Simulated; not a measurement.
# Fe4As4Se4, PBE: a self-consistent calculation at fixed positions

Program: an electronic-structure code (development build), plane waves with its own PAW datasets. The cell is a known structure type with other elements put in, then strained and with its atoms displaced. It was generated, and needn't be a real material.

## Input

Lengths are in Å, energies in eV and positions fractional. Keys for the starting density, mixing and convergence are left out.

```yaml
crystal:
  lattice:
    - [5.932527, 0.064207, 0.004709]
    - [0.063384, 5.808963, -0.024071]
    - [-2.253347, -0.047184, 5.513738]
  atoms:
    - { symbol: Fe, position: [0.263932, 0.030289, 0.277403] }
    - { symbol: Fe, position: [0.726846, 0.98961, 0.681042] }
    - { symbol: Fe, position: [0.293862, 0.546527, 0.765058] }
    - { symbol: Fe, position: [0.728703, 0.483996, 0.185972] }
    - { symbol: As, position: [0.171734, 0.364189, 0.336037] }
    - { symbol: As, position: [0.830543, 0.62068, 0.631581] }
    - { symbol: As, position: [0.145835, 0.123832, 0.892875] }
    - { symbol: As, position: [0.835393, 0.884086, 0.133384] }
    - { symbol: Se, position: [0.356806, 0.63177, 0.208302] }
    - { symbol: Se, position: [0.637895, 0.376669, 0.810685] }
    - { symbol: Se, position: [0.37611, 0.867322, 0.709785] }
    - { symbol: Se, position: [0.669409, 0.164961, 0.372765] }
kpoints:
  mp_grid: { grid: [4, 3, 3], shift: [0.5, 0.5, 0.5] }
magnetization:
  spin_polarized: false
scf:
  occupations: { method: fermi_dirac }
  lower_state_search: "off"
hamiltonian:
  pseudopotentials: { kind: paw }
  xc: pbe
basis:
  ecutwfc: 420
```

## Result

- Free energy: -59221.8455 eV per cell, -4935.1538 eV per atom (its zero depends on the PAW datasets)
- Energy extrapolated to zero smearing: -59221.7859 eV per cell
- Valence electrons: 188
- k-points at the start of the run: 18
- Spin: not polarised

Electrons near each atom are the smooth valence density's integral over a sphere (radii in Å: Fe 1.40, As 1.40, Se 1.40). The spheres may overlap, only waves up to 11 Å⁻¹ are summed, and the values aren't ionic charges.

| Atom | Electrons |
|---|---|
| Fe 1 | 16.53 |
| Fe 2 | 16.67 |
| Fe 3 | 16.47 |
| Fe 4 | 16.25 |
| As 5 | 14.59 |
| As 6 | 14.23 |
| As 7 | 14.19 |
| As 8 | 14.01 |
| Se 9 | 15.32 |
| Se 10 | 15.57 |
| Se 11 | 15.61 |
| Se 12 | 15.60 |

Long-wave Fourier components of the smooth valence density, as its integral over the cell times exp(-iG·r), in electrons:

| h k l | d, Å | Re | Im |
|---|---|---|---|
| 0 1 0 | 5.808 | -1.52 | -1.57 |
| 0 0 1 | 5.515 | -2.55 | -0.22 |
| 1 0 0 | 5.493 | -16.5 | 3.15 |
| 1 0 -1 | 4.933 | 10.2 | 1.60 |
| 1 1 0 | 4.025 | 9.48 | -4.50 |
| 0 1 -1 | 4.016 | 6.43 | 0.91 |
| 0 1 1 | 3.983 | -14.6 | 3.28 |
| 1 -1 0 | 3.957 | 2.37 | 2.48 |
| 1 1 -1 | 3.802 | 21.8 | -15.0 |
| 1 -1 -1 | 3.718 | 28.5 | 1.40 |
| 1 0 1 | 3.316 | -0.91 | -12.2 |
| 1 0 -2 | 2.951 | -10.3 | 16.1 |
| 2 0 -1 | 2.941 | 6.81 | -9.56 |
| 0 2 0 | 2.904 | 35.7 | -5.66 |

This state isn't known to be the ground state.
